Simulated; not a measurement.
# LaTe, a composed functional: a self-consistent calculation at fixed positions

Program: an electronic-structure code (development build), plane waves with its own PAW datasets. The cell is a known structure type with other elements put in, at an estimated volume. It was generated, and needn't be a real material.

## Input

Lengths are in Å, energies in eV and positions fractional. Keys for the starting density, mixing and convergence are left out.

```yaml
crystal:
  lattice:
    - [0.0, 3.114028, 3.114028]
    - [3.114028, 0.0, 3.114028]
    - [3.114028, 3.114028, 0.0]
  atoms:
    - { symbol: La, position: [0.0, 0.0, 0.0] }
    - { symbol: Te, position: [0.5, 0.5, 0.5] }
kpoints:
  mp_grid: { grid: [5, 5, 5], shift: [0.0, 0.0, 0.0] }
magnetization:
  spin_polarized: false
scf:
  occupations: { method: fermi_dirac, width: 0.0966 }
  lower_state_search: "off"
hamiltonian:
  pseudopotentials: { kind: paw }
  xc:
    exchange: { pbe: { weight: 1.0, kappa: 0.485, mu: 0.2353 } }
    correlation: lyp
basis:
  ecutwfc: 420
```

## Result

- Free energy: -13227.8859 eV per cell, -6613.9429 eV per atom (its zero depends on the PAW datasets)
- Energy extrapolated to zero smearing: -13227.8657 eV per cell
- Valence electrons: 27
- k-points at the start of the run: 10
- Spin: not polarised

Electrons near each atom are the smooth valence density's integral over a sphere (radii in Å: La 1.40, Te 1.40). The spheres may overlap, only waves up to 11 Å⁻¹ are summed, and the values aren't ionic charges.

| Atom | Electrons |
|---|---|
| La 1 | 8.32 |
| Te 2 | 14.41 |

Long-wave Fourier components of the smooth valence density, as its integral over the cell times exp(-iG·r), in electrons:

| h k l | d, Å | Re | Im |
|---|---|---|---|
| 0 0 1 | 3.596 | -5.64 | 0.00 |
| 0 1 0 | 3.596 | -5.64 | 0.00 |
| 1 0 0 | 3.596 | -5.64 | 0.00 |
| 1 1 1 | 3.596 | -5.64 | 0.00 |
| 0 1 1 | 3.114 | 14.0 | 0.00 |
| 1 0 1 | 3.114 | 14.0 | 0.00 |
| 1 1 0 | 3.114 | 14.0 | 0.00 |
| 0 1 -1 | 2.202 | 8.76 | 0.00 |
| 1 0 -1 | 2.202 | 8.76 | 0.00 |
| 1 1 2 | 2.202 | 8.76 | 0.00 |
| 1 2 1 | 2.202 | 8.76 | 0.00 |
| 1 -1 0 | 2.202 | 8.76 | 0.00 |
| 2 1 1 | 2.202 | 8.76 | 0.00 |
| 0 1 2 | 1.878 | -4.32 | 0.00 |

This state isn't known to be the ground state.
